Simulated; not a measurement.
# PZn, PBE: a self-consistent calculation at fixed positions

Program: an electronic-structure code (development build), plane waves with its own PAW datasets. The cell is a known structure type with other elements put in, then strained and with its atoms displaced. It was generated, and needn't be a real material.

## Input

Lengths are in Å, energies in eV and positions fractional. Keys for the starting density, mixing and convergence are left out.

```yaml
crystal:
  lattice:
    - [0.000172, 2.294179, 2.292754]
    - [2.290426, -0.000255, 2.293181]
    - [2.287347, 2.291527, 0.002824]
  atoms:
    - { symbol: P, position: [0.451689, 0.575939, 0.502333] }
    - { symbol: Zn, position: [0.017034, 0.010942, 0.985908] }
kpoints:
  mp_grid: { grid: [7, 7, 7], shift: [0.0, 0.5, 0.0] }
magnetization:
  spin_polarized: false
scf:
  occupations: { method: fermi_dirac }
  lower_state_search: "off"
hamiltonian:
  pseudopotentials: { kind: paw }
  xc: pbe
basis:
  ecutwfc: 420
```

## Result

- Free energy: -4073.1618 eV per cell, -2036.5809 eV per atom (its zero depends on the PAW datasets)
- Energy extrapolated to zero smearing: -4073.1547 eV per cell
- Valence electrons: 17
- k-points at the start of the run: 172
- Spin: not polarised

Electrons near each atom are the smooth valence density's integral over a sphere (radii in Å: P 1.39, Zn 1.40). The spheres may overlap, only waves up to 11 Å⁻¹ are summed, and the values aren't ionic charges.

| Atom | Electrons |
|---|---|
| P 1 | 5.16 |
| Zn 2 | 12.30 |

Long-wave Fourier components of the smooth valence density, as its integral over the cell times exp(-iG·r), in electrons:

| h k l | d, Å | Re | Im |
|---|---|---|---|
| 0 1 0 | 2.647 | 6.62 | 0.11 |
| 1 1 1 | 2.647 | 6.48 | -0.42 |
| 1 0 0 | 2.646 | 6.50 | -1.26 |
| 0 0 1 | 2.642 | 6.45 | 0.72 |
| 1 0 1 | 2.293 | 7.79 | 0.08 |
| 1 1 0 | 2.292 | 7.70 | -1.37 |
| 0 1 1 | 2.289 | 7.71 | -0.20 |
| 2 1 1 | 1.622 | 4.98 | -1.01 |
| 1 -1 0 | 1.621 | 5.09 | -0.28 |
| 1 2 1 | 1.621 | 5.02 | -0.73 |
| 0 1 -1 | 1.620 | 5.02 | -0.76 |
| 1 1 2 | 1.619 | 5.05 | 0.03 |
| 1 0 -1 | 1.618 | 4.96 | -1.04 |
| 2 0 1 | 1.383 | 4.52 | -0.44 |

This state isn't known to be the ground state.
